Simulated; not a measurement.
# La2Bi2, a composed functional: a self-consistent calculation at fixed positions

Program: an electronic-structure code (development build), plane waves with its own PAW datasets. The cell is a crystal's, with a point defect. It was generated, and needn't be a real material.

## Input

Lengths are in Å, energies in eV and positions fractional. Keys for the starting density, mixing and convergence are left out.

```yaml
crystal:
  lattice:
    - [4.098303, -0.006035, -4.137758]
    - [-0.009834, 4.048743, -0.0038]
    - [4.050389, -0.013634, 4.089843]
  atoms:
    - { symbol: La, position: [0.991571, 0.995664, 0.993664] }
    - { symbol: Bi, position: [0.501518, 0.036971, 0.496172] }
    - { symbol: La, position: [0.997748, 0.507569, 0.505157] }
    - { symbol: Bi, position: [0.487879, 0.515379, 0.988481] }
kpoints:
  mp_grid: { grid: [3, 5, 3], shift: [0.5, 0.5, 0.0] }
magnetization:
  spin_polarized: false
scf:
  occupations: { method: fermi_dirac }
  lower_state_search: "off"
hamiltonian:
  pseudopotentials: { kind: paw }
  xc: { exchange: rpw86, correlation: lyp }
basis:
  ecutwfc: 420
```

## Result

- Free energy: -37536.9066 eV per cell, -9384.2266 eV per atom (its zero depends on the PAW datasets)
- Energy extrapolated to zero smearing: -37536.8329 eV per cell
- Valence electrons: 52
- k-points at the start of the run: 23
- Spin: not polarised

Electrons near each atom are the smooth valence density's integral over a sphere (radii in Å: La 1.40, Bi 1.40). The spheres may overlap, only waves up to 11 Å⁻¹ are summed, and the values aren't ionic charges.

| Atom | Electrons |
|---|---|
| La 1 | 8.29 |
| Bi 2 | 12.88 |
| La 3 | 8.29 |
| Bi 4 | 12.88 |

Long-wave Fourier components of the smooth valence density, as its integral over the cell times exp(-iG·r), in electrons:

| h k l | d, Å | Re | Im |
|---|---|---|---|
| 1 0 0 | 5.824 | -8.61 | -0.28 |
| 0 0 1 | 5.756 | -0.03 | 1.18 |
| 1 0 -1 | 4.114 | 0.00 | -0.60 |
| 1 0 1 | 4.074 | 0.09 | -0.70 |
| 0 1 0 | 4.049 | -0.22 | -0.93 |
| 1 -1 0 | 3.328 | 0.09 | -0.59 |
| 1 1 0 | 3.321 | 0.24 | 2.45 |
| 0 1 -1 | 3.319 | -7.88 | 3.59 |
| 0 1 1 | 3.304 | -8.12 | 1.97 |
| 2 0 0 | 2.912 | 22.8 | 1.53 |
| 1 1 -1 | 2.888 | 22.2 | -2.54 |
| 1 -1 -1 | 2.883 | 22.2 | 2.54 |
| 1 -1 1 | 2.879 | 21.9 | 4.01 |
| 0 0 2 | 2.878 | 22.4 | 1.52 |

This state isn't known to be the ground state.
